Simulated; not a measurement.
# O4Cl2Cd2Nb2, PBE: a self-consistent calculation at fixed positions

Program: an electronic-structure code (development build), plane waves with its own PAW datasets. The cell is a known structure type with other elements put in, then strained and with its atoms displaced. It was generated, and needn't be a real material.

## Input

Lengths are in Å, energies in eV and positions fractional. Keys for the starting density, mixing and convergence are left out.

```yaml
crystal:
  lattice:
    - [7.382478, 0.00094, 0.013658]
    - [0.000513, 4.037099, 0.018568]
    - [-1.167603, 0.026479, 5.770456]
  atoms:
    - { symbol: O, position: [0.868567, 0.234591, 0.532043] }
    - { symbol: O, position: [0.127883, 0.727688, 0.51142] }
    - { symbol: O, position: [0.400269, 0.247505, 0.576133] }
    - { symbol: O, position: [0.607404, 0.759094, 0.445036] }
    - { symbol: Cl, position: [0.813428, 0.76449, 0.04579] }
    - { symbol: Cl, position: [0.188035, 0.258186, 0.96372] }
    - { symbol: Cd, position: [0.918622, 0.784135, 0.658348] }
    - { symbol: Cd, position: [0.099146, 0.24018, 0.336479] }
    - { symbol: Nb, position: [0.588609, 0.299185, 0.313554] }
    - { symbol: Nb, position: [0.402627, 0.745995, 0.704777] }
kpoints:
  mp_grid: { grid: [3, 5, 3], shift: [0.5, 0.0, 0.0] }
magnetization:
  spin_polarized: false
scf:
  occupations: { method: fermi_dirac }
  lower_state_search: "off"
hamiltonian:
  pseudopotentials: { kind: paw }
  xc: pbe
basis:
  ecutwfc: 420
```

## Result

- Free energy: -30042.1246 eV per cell, -3004.2125 eV per atom (its zero depends on the PAW datasets)
- Energy extrapolated to zero smearing: -30041.9971 eV per cell
- Valence electrons: 104
- k-points at the start of the run: 23
- Spin: not polarised

Electrons near each atom are the smooth valence density's integral over a sphere (radii in Å: O 0.95, Cl 1.28, Cd 1.40, Nb 1.40). The spheres may overlap, only waves up to 11 Å⁻¹ are summed, and the values aren't ionic charges.

| Atom | Electrons |
|---|---|
| O 1 | 5.67 |
| O 2 | 5.73 |
| O 3 | 5.65 |
| O 4 | 5.65 |
| Cl 5 | 6.19 |
| Cl 6 | 6.23 |
| Cd 7 | 19.18 |
| Cd 8 | 18.78 |
| Nb 9 | 11.08 |
| Nb 10 | 11.07 |

Long-wave Fourier components of the smooth valence density, as its integral over the cell times exp(-iG·r), in electrons:

| h k l | d, Å | Re | Im |
|---|---|---|---|
| 1 0 0 | 7.239 | 15.8 | -1.91 |
| 0 0 1 | 5.772 | -35.7 | 2.00 |
| 1 0 -1 | 5.019 | -4.58 | -1.18 |
| 1 0 1 | 4.134 | -6.41 | 0.57 |
| 0 1 0 | 4.037 | 1.76 | 0.04 |
| 2 0 0 | 3.619 | 14.8 | -1.09 |
| 1 1 0 | 3.529 | -8.56 | 2.15 |
| 1 -1 0 | 3.523 | 19.2 | 0.60 |
| 2 0 -1 | 3.380 | 22.3 | -0.68 |
| 0 1 1 | 3.323 | -32.2 | 3.58 |
| 0 1 -1 | 3.294 | 29.7 | -3.41 |
| 1 -1 -1 | 3.156 | -6.92 | 3.54 |
| 1 1 -1 | 3.136 | 8.43 | -4.66 |
| 1 1 1 | 2.900 | -17.4 | 1.02 |

This state isn't known to be the ground state.
